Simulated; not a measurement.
# Cu2I2F2, a composed functional: a self-consistent calculation at fixed positions

Program: an electronic-structure code (development build), plane waves with its own PAW datasets. The cell is a known structure type with other elements put in, at an estimated volume. It was generated, and needn't be a real material.

## Input

Lengths are in Å, energies in eV and positions fractional. Keys for the starting density, mixing and convergence are left out.

```yaml
crystal:
  lattice:
    - [4.13811613, 0.0, 0.0]
    - [0.0, 4.13811613, 0.0]
    - [0.0, 0.0, 7.07943235]
  atoms:
    - { symbol: Cu, position: [0.25, 0.25, 0.1704], spin: 1.0 }
    - { symbol: Cu, position: [0.75, 0.75, 0.8296], spin: 1.0 }
    - { symbol: I, position: [0.25, 0.25, 0.6522] }
    - { symbol: I, position: [0.75, 0.75, 0.3478] }
    - { symbol: F, position: [0.75, 0.25, 0.0] }
    - { symbol: F, position: [0.25, 0.75, 0.0] }
kpoints:
  mp_grid: { grid: [4, 4, 3], shift: [0, 0, 0] }
magnetization:
  spin_polarized: true
scf:
  occupations: { method: fermi_dirac }
hamiltonian:
  pseudopotentials: { kind: paw }
  xc:
    exchange: hjs_pbesol
    correlation: pbesol
    exx: { coeff: 0.165, omega: 0.177 }
basis:
  ecutwfc: 420
```

## Result

- Free energy: -29689.2526 eV per cell, -4948.2088 eV per atom (its zero depends on the PAW datasets)
- Energy extrapolated to zero smearing: -29689.2070 eV per cell
- Valence electrons: 86
- k-points at the start of the run: 12
- Spin: collinear
- Total spin moment of the cell: about 2.0 μB

Electrons near each atom are the smooth valence density's integral over a sphere (radii in Å: Cu 1.40, I 1.40, F 0.96). The spheres may overlap, only waves up to 11 Å⁻¹ are summed, and the values aren't ionic charges. The spin moments are the program's own, from other spheres that don't overlap.

| Atom | Electrons | Spin moment, μB |
|---|---|---|
| Cu 1 | 17.83 | 0.27 |
| Cu 2 | 17.83 | 0.27 |
| I 3 | 14.99 | 0.58 |
| I 4 | 14.99 | 0.58 |
| F 5 | 6.61 | 0.07 |
| F 6 | 6.61 | 0.07 |

Long-wave Fourier components of the smooth valence density, as its integral over the cell times exp(-iG·r), in electrons:

| h k l | d, Å | Re | Im |
|---|---|---|---|
| 0 0 1 | 7.079 | 13.2 | 0.00 |
| 0 1 1 | 3.573 | -8.50 | 0.00 |
| 0 1 -1 | 3.573 | 8.50 | 0.00 |
| 1 0 1 | 3.573 | -8.50 | 0.00 |
| 1 0 -1 | 3.573 | 8.50 | 0.00 |
| 0 0 2 | 3.540 | -12.5 | 0.00 |
| 1 1 0 | 2.926 | -37.5 | 0.00 |
| 1 -1 0 | 2.926 | 37.5 | 0.00 |
| 1 1 1 | 2.704 | 7.65 | 0.00 |
| 1 1 -1 | 2.704 | 7.65 | 0.00 |
| 1 -1 1 | 2.704 | -7.65 | 0.00 |
| 1 -1 -1 | 2.704 | -7.65 | 0.00 |
| 0 1 2 | 2.690 | -40.4 | 0.00 |
| 0 1 -2 | 2.690 | 40.4 | 0.00 |

This state isn't known to be the ground state.
